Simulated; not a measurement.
# Au2Rb2I6, PBE with spin-orbit coupling: a self-consistent calculation at fixed positions

Program: an electronic-structure code (development build), plane waves with its own PAW datasets. The cell is strained, with displaced atoms. It was generated, and needn't be a real material.

## Input

Lengths are in Å, energies in eV and positions fractional. Keys for the starting density, mixing and convergence are left out.

```yaml
crystal:
  lattice:
    - [3.308763, 3.672552, 5.898619]
    - [3.424635, -4.158346, 6.158869]
    - [8.226121, -0.127457, 0.277639]
  atoms:
    - { symbol: Au, position: [0.997065, 0.995883, 0.967557] }
    - { symbol: Au, position: [0.580957, 0.444121, 0.470524] }
    - { symbol: Rb, position: [0.756605, 0.750884, 0.750215] }
    - { symbol: Rb, position: [0.297066, 0.252921, 0.235853] }
    - { symbol: I, position: [0.279435, 0.858044, 0.153197] }
    - { symbol: I, position: [0.214233, 0.7242, 0.810167] }
    - { symbol: I, position: [0.730493, 0.207064, 0.830448] }
    - { symbol: I, position: [0.812721, 0.270533, 0.144533] }
    - { symbol: I, position: [0.733702, 0.677754, 0.378015] }
    - { symbol: I, position: [0.300073, 0.28184, 0.668762] }
kpoints:
  mp_grid: { grid: [3, 3, 3], shift: [0.0, 0.5, 0.5] }
magnetization:
  noncollinear: true
  spin_orbit: true
scf:
  occupations: { method: fermi_dirac }
hamiltonian:
  pseudopotentials: { kind: paw_fr }
  xc: pbe
basis:
  ecutwfc: 420
```

## Result

- Free energy: -78009.2107 eV per cell, -7800.9211 eV per atom (its zero depends on the PAW datasets)
- Energy extrapolated to zero smearing: -78009.2032 eV per cell
- Valence electrons: 158
- k-points at the start of the run: 14
- Spin: spinor wavefunctions, with every site's spin moment under 0.01 μB

Electrons near each atom are the smooth valence density's integral over a sphere (radii in Å: Au 1.40, Rb 1.40, I 1.40). The spheres may overlap, only waves up to 11 Å⁻¹ are summed, and the values aren't ionic charges.

| Atom | Electrons |
|---|---|
| Au 1 | 18.26 |
| Au 2 | 17.95 |
| Rb 3 | 7.45 |
| Rb 4 | 7.45 |
| I 5 | 15.13 |
| I 6 | 15.18 |
| I 7 | 15.40 |
| I 8 | 15.13 |
| I 9 | 15.24 |
| I 10 | 15.14 |

Long-wave Fourier components of the smooth valence density, as the integral over the cell of the density times exp(-iG·r), in electrons:

| h k l | d, Å | Re | Im |
|---|---|---|---|
| 0 0 1 | 7.047 | 13.2 | 6.05 |
| 0 1 0 | 6.719 | 0.35 | -9.46 |
| 1 1 1 | 6.452 | 4.14 | 3.54 |
| 1 0 0 | 6.332 | -1.44 | 8.75 |
| 1 1 0 | 5.902 | 43.2 | -7.20 |
| 0 1 1 | 5.763 | 45.7 | 2.53 |
| 1 0 1 | 5.553 | 44.4 | -5.29 |
| 0 1 -1 | 4.285 | 34.2 | -3.86 |
| 1 0 -1 | 4.162 | 22.4 | -12.8 |
| 1 1 2 | 4.096 | 12.9 | 1.93 |
| 1 2 1 | 4.086 | 8.44 | -2.85 |
| 1 -1 0 | 3.908 | 10.5 | -19.7 |
| 2 1 1 | 3.840 | 12.4 | 4.52 |
| 1 1 -1 | 3.684 | 60.4 | -3.66 |

This state isn't known to be the ground state.
